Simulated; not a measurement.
# Cr2Ga2Ge2H2, PBE +U: a self-consistent calculation at fixed positions

Program: an electronic-structure code (development build), plane waves with its own PAW datasets. The cell is a known structure type with other elements put in, at an estimated volume. It was generated, and needn't be a real material.

## Input

Lengths are in Å, energies in eV and positions fractional. Keys for the starting density, mixing and convergence are left out.

```yaml
crystal:
  lattice:
    - [0.0, 6.68904319, 0.0]
    - [-1.93096174, 3.34452159, 4.63630959]
    - [1.93096174, 3.34452159, 4.63630959]
  atoms:
    - { symbol: Cr, position: [0.0, 0.0, 0.0], spin: 3.0 }
    - { symbol: Cr, position: [0.5, 0.5, 0.5], spin: 3.0 }
    - { symbol: Ga, position: [0.396915, 0.269745, 0.269755] }
    - { symbol: Ga, position: [0.896915, 0.769745, 0.769755] }
    - { symbol: Ge, position: [0.105785, 0.227555, 0.227545] }
    - { symbol: Ge, position: [0.605785, 0.727555, 0.727545] }
    - { symbol: H, position: [0.231515, 0.435145, 0.435155] }
    - { symbol: H, position: [0.731515, 0.935145, 0.935155] }
kpoints:
  mp_grid: { grid: [4, 5, 5], shift: [0.5, 0.0, 0.0] }
magnetization:
  spin_polarized: true
scf:
  occupations: { method: fermi_dirac, width: 0.1319 }
  lower_state_search: "off"
hamiltonian:
  pseudopotentials: { kind: paw }
  xc: pbe
  hubbard: { projectors: atomic, sites: [{ species: Cr, l: d, u_eff: 1.33 }] }
basis:
  ecutwfc: 420
```

## Result

- Free energy: -22936.3847 eV per cell, -2867.0481 eV per atom (its zero depends on the PAW datasets)
- Energy extrapolated to zero smearing: -22936.3206 eV per cell
- Valence electrons: 84
- k-points at the start of the run: 30
- Spin: collinear
- Total spin moment of the cell: about 8.1 μB

Electrons near each atom are the smooth valence density's integral over a sphere (radii in Å: Cr 1.40, Ga 1.40, Ge 1.40, H 0.66). The spheres may overlap, only waves up to 11 Å⁻¹ are summed, and the values aren't ionic charges. The spin moments are the program's own, from other spheres that don't overlap.

| Atom | Electrons | Spin moment, μB |
|---|---|---|
| Cr 1 | 12.74 | 3.60 |
| Cr 2 | 12.74 | 3.60 |
| Ga 3 | 12.76 | 0.00 |
| Ga 4 | 12.76 | 0.00 |
| Ge 5 | 13.34 | -0.09 |
| Ge 6 | 13.34 | -0.09 |
| H 7 | 0.70 | -0.06 |
| H 8 | 0.70 | -0.06 |

Long-wave Fourier components of the smooth valence density, as its integral over the cell times exp(-iG·r), in electrons:

| h k l | d, Å | Re | Im |
|---|---|---|---|
| 0 1 1 | 4.636 | -19.5 | 0.01 |
| 1 0 1 | 3.345 | -0.67 | 0.07 |
| 1 1 0 | 3.345 | -0.67 | 0.07 |
| 2 1 1 | 3.345 | -0.66 | -0.07 |
| 1 0 -1 | 2.712 | 43.0 | 1.55 |
| 1 -1 0 | 2.712 | 43.0 | 1.55 |
| 1 1 2 | 2.712 | 25.4 | 1.47 |
| 1 2 1 | 2.712 | 25.4 | 1.47 |
| 2 0 0 | 2.712 | 25.3 | -1.46 |
| 2 2 2 | 2.712 | 43.0 | -1.54 |
| 0 2 2 | 2.318 | 43.1 | 2.45 |
| 0 1 -1 | 1.931 | 41.3 | 0.00 |
| 3 1 2 | 1.931 | 41.3 | 0.00 |
| 3 2 1 | 1.931 | 41.3 | 0.00 |

This state isn't known to be the ground state.
